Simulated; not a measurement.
# K4Ga6Sb4, PBEsol: a self-consistent calculation at fixed positions

Program: an electronic-structure code (development build), plane waves with its own PAW datasets. The cell is a known structure type with other elements put in, at an estimated volume. It was generated, and needn't be a real material.

## Input

Lengths are in Å, energies in eV and positions fractional. Keys for the starting density, mixing and convergence are left out.

```yaml
crystal:
  lattice:
    - [-4.458619, 4.458619, 4.458619]
    - [4.458619, -4.458619, 4.458619]
    - [4.458619, 4.458619, -4.458619]
  atoms:
    - { symbol: K, position: [0.0464, 0.0464, 0.0464] }
    - { symbol: K, position: [0.5, 0.0, 0.4536] }
    - { symbol: K, position: [0.4536, 0.5, 0.0] }
    - { symbol: K, position: [0.0, 0.4536, 0.5] }
    - { symbol: Ga, position: [0.25, 0.5387, 0.2887] }
    - { symbol: Ga, position: [0.75, 0.9613, 0.2113] }
    - { symbol: Ga, position: [0.2887, 0.25, 0.5387] }
    - { symbol: Ga, position: [0.2113, 0.75, 0.9613] }
    - { symbol: Ga, position: [0.5387, 0.2887, 0.25] }
    - { symbol: Ga, position: [0.9613, 0.2113, 0.75] }
    - { symbol: Sb, position: [0.5124, 0.5124, 0.5124] }
    - { symbol: Sb, position: [0.5, 0.0, 0.9876] }
    - { symbol: Sb, position: [0.9876, 0.5, 0.0] }
    - { symbol: Sb, position: [0.0, 0.9876, 0.5] }
kpoints:
  mp_grid: { grid: [3, 3, 3], shift: [0.0, 0.0, 0.0] }
magnetization:
  spin_polarized: false
scf:
  occupations: { method: gaussian, width: 0.1782 }
  lower_state_search: "off"
hamiltonian:
  pseudopotentials: { kind: paw }
  xc: pbesol
basis:
  ecutwfc: 420
```

## Result

- Free energy: -54143.8578 eV per cell, -3867.4184 eV per atom (its zero depends on the PAW datasets)
- Energy extrapolated to zero smearing: -54143.7876 eV per cell
- Valence electrons: 174
- k-points at the start of the run: 4
- Spin: not polarised

Electrons near each atom are the smooth valence density's integral over a sphere (radii in Å: K 1.40, Ga 1.40, Sb 1.40). The spheres may overlap, only waves up to 11 Å⁻¹ are summed, and the values aren't ionic charges.

| Atom | Electrons |
|---|---|
| K 1 | 7.98 |
| K 2 | 7.98 |
| K 3 | 7.98 |
| K 4 | 7.98 |
| Ga 5 | 12.46 |
| Ga 6 | 12.46 |
| Ga 7 | 12.46 |
| Ga 8 | 12.46 |
| Ga 9 | 12.46 |
| Ga 10 | 12.46 |
| Sb 11 | 13.50 |
| Sb 12 | 13.50 |
| Sb 13 | 13.50 |
| Sb 14 | 13.50 |

Long-wave Fourier components of the smooth valence density, as its integral over the cell times exp(-iG·r), in electrons:

| h k l | d, Å | Re | Im |
|---|---|---|---|
| 0 0 1 | 6.305 | 0.00 | -19.5 |
| 0 1 0 | 6.305 | 0.00 | -19.5 |
| 0 1 -1 | 6.305 | 0.00 | 19.5 |
| 1 0 0 | 6.305 | 0.00 | -19.5 |
| 1 0 -1 | 6.305 | 0.00 | -19.5 |
| 1 -1 0 | 6.305 | 0.00 | 19.5 |
| 1 1 -1 | 4.459 | -39.4 | 0.00 |
| 1 -1 1 | 4.459 | -39.4 | 0.00 |
| 1 -1 -1 | 4.459 | -39.4 | 0.00 |
| 0 1 1 | 3.640 | 8.27 | 19.5 |
| 0 1 -2 | 3.640 | 8.27 | 19.5 |
| 0 2 -1 | 3.640 | -8.27 | 19.5 |
| 1 0 1 | 3.640 | 8.27 | 19.5 |
| 1 0 -2 | 3.640 | -8.27 | -19.5 |

This state isn't known to be the ground state.
